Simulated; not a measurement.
# Cu2S2, PBE with spin-orbit coupling: a self-consistent calculation at fixed positions

Program: an electronic-structure code (development build), plane waves with its own PAW datasets. The cell is a known structure type with other elements put in, at an estimated volume. It was generated, and needn't be a real material.

## Input

Lengths are in Å, energies in eV and positions fractional. Keys for the starting density, mixing and convergence are left out.

```yaml
crystal:
  lattice:
    - [2.76415442, 2.02627787, 0.0]
    - [2.76415442, -2.02627787, 0.0]
    - [0.98907481, 0.0, -5.98197916]
  atoms:
    - { symbol: Cu, position: [0.5, 0.0, 0.0], spin: 1, spin_axis: [0.16313, 0.0, -0.9866] }
    - { symbol: Cu, position: [0.0, 0.5, 0.5], spin: 1, spin_axis: [0.16313, 0.0, -0.9866] }
    - { symbol: S, position: [0.9286, 0.0714, 0.25] }
    - { symbol: S, position: [0.0714, 0.9286, 0.75] }
kpoints:
  mp_grid: { grid: [6, 6, 3], shift: [0.0, 0.0, 0.5] }
magnetization:
  noncollinear: true
  spin_orbit: true
scf:
  occupations: { method: fermi_dirac }
hamiltonian:
  pseudopotentials: { kind: paw_fr }
  xc: pbe
basis:
  ecutwfc: 420
```

## Result

- Free energy: -15055.7692 eV per cell, -3763.9423 eV per atom (its zero depends on the PAW datasets)
- Energy extrapolated to zero smearing: -15055.7465 eV per cell
- Valence electrons: 50
- k-points at the start of the run: 34
- Spin: spinor wavefunctions, with every site's spin moment under 0.01 μB

Electrons near each atom are the smooth valence density's integral over a sphere (radii in Å: Cu 1.40, S 1.32). The spheres may overlap, only waves up to 11 Å⁻¹ are summed, and the values aren't ionic charges.

| Atom | Electrons |
|---|---|
| Cu 1 | 18.70 |
| Cu 2 | 18.70 |
| S 3 | 5.38 |
| S 4 | 5.38 |

Long-wave Fourier components of the smooth valence density, as its integral over the cell times exp(-iG·r), in electrons:

| h k l | d, Å | Re | Im |
|---|---|---|---|
| 0 1 0 | 3.253 | 5.32 | 0.00 |
| 1 0 0 | 3.253 | 5.32 | 0.00 |
| 0 0 2 | 2.991 | 23.7 | 0.00 |
| 0 1 1 | 2.982 | 26.8 | 0.00 |
| 1 0 1 | 2.982 | -26.8 | 0.00 |
| 0 1 -1 | 2.748 | 29.8 | 0.00 |
| 1 0 -1 | 2.748 | -29.8 | 0.00 |
| 1 1 0 | 2.727 | -23.4 | 0.00 |
| 0 1 2 | 2.317 | -2.58 | 0.00 |
| 1 0 2 | 2.317 | -2.58 | 0.00 |
| 1 1 2 | 2.202 | -26.8 | 0.00 |
| 0 1 -2 | 2.102 | -1.70 | 0.00 |
| 1 0 -2 | 2.102 | -1.70 | 0.00 |
| 1 -1 0 | 2.026 | -22.0 | 0.00 |

This state isn't known to be the ground state.
